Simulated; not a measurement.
# PbCoO3, PBE0: a self-consistent calculation at fixed positions

Program: an electronic-structure code (development build), plane waves with its own PAW datasets. The cell is a known structure type with other elements put in, at an estimated volume. It was generated, and needn't be a real material.

## Input

Lengths are in Å, energies in eV and positions fractional. Keys for the starting density, mixing and convergence are left out.

```yaml
crystal:
  lattice:
    - [3.917417, 0.0, 0.0]
    - [0.0, 3.917417, 0.0]
    - [0.0, 0.0, 4.051254]
  atoms:
    - { symbol: Pb, position: [0.0, 0.0, 0.0], spin: 0.0 }
    - { symbol: Co, position: [0.5, 0.5, 0.5284], spin: 3.0 }
    - { symbol: O, position: [0.5, 0.5, 0.084], spin: 0.0 }
    - { symbol: O, position: [0.5, 0.0, 0.582], spin: 0.0 }
    - { symbol: O, position: [0.0, 0.5, 0.582], spin: 0.0 }
kpoints:
  mp_grid: { grid: [5, 5, 5], shift: [0, 0, 0] }
magnetization:
  spin_polarized: true
scf:
  occupations: { method: fermi_dirac }
hamiltonian:
  pseudopotentials: { kind: paw }
  xc: pbe0
basis:
  ecutwfc: 420
```

## Result

- Free energy: -18729.2811 eV per cell, -3745.8562 eV per atom (its zero depends on the PAW datasets)
- Energy extrapolated to zero smearing: -18729.2752 eV per cell
- Valence electrons: 49
- k-points at the start of the run: 18
- Spin: collinear
- Total spin moment of the cell: about 3.3 μB

Electrons near each atom are the smooth valence density's integral over a sphere (radii in Å: Pb 1.40, Co 1.39, O 0.95). The spheres may overlap, only waves up to 11 Å⁻¹ are summed, and the values aren't ionic charges. The spin moments are the program's own, from other spheres that don't overlap.

| Atom | Electrons | Spin moment, μB |
|---|---|---|
| Pb 1 | 11.72 | 0.03 |
| Co 2 | 17.12 | 2.59 |
| O 3 | 5.62 | 0.39 |
| O 4 | 5.63 | -0.02 |
| O 5 | 5.63 | -0.02 |

Long-wave Fourier components of the smooth valence density, as the integral over the cell of the density times exp(-iG·r), in electrons:

| h k l | d, Å | Re | Im |
|---|---|---|---|
| 0 0 1 | 4.051 | -8.74 | 4.89 |
| 0 1 0 | 3.917 | -9.46 | 0.00 |
| 1 0 0 | 3.917 | -9.46 | 0.00 |
| 0 1 1 | 2.816 | 14.9 | 0.08 |
| 0 1 -1 | 2.816 | 14.9 | -0.08 |
| 1 0 1 | 2.816 | 14.9 | 0.08 |
| 1 0 -1 | 2.816 | 14.9 | -0.08 |
| 1 1 0 | 2.770 | 14.3 | 0.00 |
| 1 -1 0 | 2.770 | 14.3 | 0.00 |
| 1 1 1 | 2.287 | 4.30 | -3.50 |
| 1 1 -1 | 2.287 | 4.30 | 3.50 |
| 1 -1 1 | 2.287 | 4.30 | -3.50 |
| 1 -1 -1 | 2.287 | 4.30 | 3.50 |
| 0 0 2 | 2.026 | 18.1 | -11.2 |

This state isn't known to be the ground state. A hybrid can settle in a wrong state on a partly filled d or f shell, so these values are doubtful.
